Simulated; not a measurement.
# Co4B4, LDA: a self-consistent calculation at fixed positions

Program: an electronic-structure code (development build), plane waves with its own PAW datasets. The cell is strained, with displaced atoms. It was generated, and needn't be a real material.

## Input

Lengths are in Å, energies in eV and positions fractional. Keys for the starting density, mixing and convergence are left out.

```yaml
crystal:
  lattice:
    - [3.95283, 0.005751, 0.016131]
    - [0.007637, 5.116138, -0.014955]
    - [0.012409, -0.008663, 3.050873]
  atoms:
    - { symbol: Co, position: [0.153836, 0.181266, 0.240501] }
    - { symbol: Co, position: [0.856476, 0.774912, 0.756142] }
    - { symbol: Co, position: [0.591337, 0.332445, 0.783287] }
    - { symbol: Co, position: [0.381796, 0.711293, 0.294728] }
    - { symbol: B, position: [0.647433, 0.00242, 0.228634] }
    - { symbol: B, position: [0.319988, 0.966948, 0.772925] }
    - { symbol: B, position: [0.149624, 0.448841, 0.743321] }
    - { symbol: B, position: [0.866514, 0.557271, 0.294835] }
kpoints:
  mp_grid: { grid: [5, 4, 6], shift: [0.5, 0.0, 0.0] }
magnetization:
  spin_polarized: false
scf:
  occupations: { method: fermi_dirac, width: 0.0345 }
  lower_state_search: "off"
hamiltonian:
  pseudopotentials: { kind: paw }
  xc: lda
basis:
  ecutwfc: 420
```

## Result

- Free energy: -20851.9914 eV per cell, -2606.4989 eV per atom (its zero depends on the PAW datasets)
- Energy extrapolated to zero smearing: -20851.9874 eV per cell
- Valence electrons: 80
- k-points at the start of the run: 62
- Spin: not polarised

Electrons near each atom are the smooth valence density's integral over a sphere (radii in Å: Co 1.39, B 1.15). The spheres may overlap, only waves up to 11 Å⁻¹ are summed, and the values aren't ionic charges.

| Atom | Electrons |
|---|---|
| Co 1 | 17.76 |
| Co 2 | 18.11 |
| Co 3 | 17.62 |
| Co 4 | 18.01 |
| B 5 | 3.28 |
| B 6 | 3.36 |
| B 7 | 3.43 |
| B 8 | 3.50 |

Long-wave Fourier components of the smooth valence density, as the integral over the cell of the density times exp(-iG·r), in electrons:

| h k l | d, Å | Re | Im |
|---|---|---|---|
| 0 1 0 | 5.116 | -2.25 | 3.27 |
| 1 0 0 | 3.953 | -5.09 | -2.78 |
| 1 1 0 | 3.132 | 3.19 | -2.89 |
| 1 -1 0 | 3.123 | 14.4 | -5.70 |
| 0 0 1 | 3.051 | 0.30 | 0.31 |
| 0 1 -1 | 2.627 | 1.44 | 0.58 |
| 0 1 1 | 2.614 | -0.22 | -11.7 |
| 0 2 0 | 2.558 | -31.0 | -0.35 |
| 1 0 1 | 2.425 | -27.4 | 2.39 |
| 1 0 -1 | 2.406 | 28.5 | 3.46 |
| 1 -1 1 | 2.193 | 27.6 | -1.48 |
| 1 1 1 | 2.189 | -27.0 | 1.65 |
| 1 1 -1 | 2.182 | 25.1 | 3.13 |
| 1 -1 -1 | 2.172 | -23.0 | -7.63 |

This state isn't known to be the ground state. Spin polarisation was switched off, and a magnetic state may lie much lower.
